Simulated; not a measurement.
# TbB2Co2Ru, r2SCAN: a self-consistent calculation at fixed positions

Program: an electronic-structure code (development build), plane waves with its own PAW datasets. The cell is a crystal's, with a point defect. It was generated, and needn't be a real material.

## Input

Lengths are in Å, energies in eV and positions fractional. Keys for the starting density, mixing and convergence are left out.

```yaml
crystal:
  lattice:
    - [5.123902, 0.014066, -0.069837]
    - [-2.549769, 4.264762, -0.044055]
    - [-0.041642, -0.054375, 3.068935]
  atoms:
    - { symbol: Tb, position: [0.951691, 0.001945, 0.010778] }
    - { symbol: B, position: [0.33063, 0.687754, 0.027854] }
    - { symbol: B, position: [0.684715, 0.336369, 0.046811] }
    - { symbol: Co, position: [0.502196, 0.017904, 0.454821] }
    - { symbol: Ru, position: [0.520238, 0.494081, 0.545456] }
    - { symbol: Co, position: [0.970524, 0.466499, 0.463828] }
kpoints:
  mp_grid: { grid: [4, 4, 6], shift: [0.5, 0.5, 0.5] }
magnetization:
  spin_polarized: false
scf:
  occupations: { method: fermi_dirac }
  lower_state_search: standard
hamiltonian:
  pseudopotentials: { kind: paw }
  xc: r2scan
basis:
  ecutwfc: 500
```

## Result

- Free energy: -26418.9115 eV per cell, -4403.1519 eV per atom (its zero depends on the PAW datasets)
- Energy extrapolated to zero smearing: -26418.8471 eV per cell
- Valence electrons: 75
- k-points at the start of the run: 48
- Spin: not polarised

Electrons near each atom are the smooth valence density's integral over a sphere (radii in Å: Tb 1.40, B 1.15, Co 1.39, Ru 1.40). The spheres may overlap, only waves up to 11 Å⁻¹ are summed, and the values aren't ionic charges.

| Atom | Electrons |
|---|---|
| Tb 1 | 17.10 |
| B 2 | 3.03 |
| B 3 | 3.67 |
| Co 4 | 17.72 |
| Ru 5 | 15.82 |
| Co 6 | 17.66 |

Long-wave Fourier components of the smooth valence density, as its integral over the cell times exp(-iG·r), in electrons:

| h k l | d, Å | Re | Im |
|---|---|---|---|
| 1 0 0 | 4.402 | -0.54 | 9.05 |
| 1 -1 0 | 4.383 | -5.50 | 1.37 |
| 0 1 0 | 4.270 | 0.52 | -5.19 |
| 0 0 1 | 3.067 | -19.6 | -5.28 |
| 1 0 -1 | 2.567 | 16.0 | 1.87 |
| 2 -1 0 | 2.561 | 2.40 | 7.29 |
| 0 1 -1 | 2.534 | 17.8 | 7.23 |
| 1 -1 -1 | 2.518 | 22.4 | -2.66 |
| 1 -1 1 | 2.507 | 22.8 | 12.8 |
| 1 1 0 | 2.493 | -2.58 | -1.13 |
| 1 -2 0 | 2.483 | 3.23 | -0.06 |
| 1 0 1 | 2.468 | 16.5 | -2.17 |
| 0 1 1 | 2.449 | 15.3 | 0.43 |
| 2 0 0 | 2.201 | 32.6 | 6.75 |

This state isn't known to be the ground state.
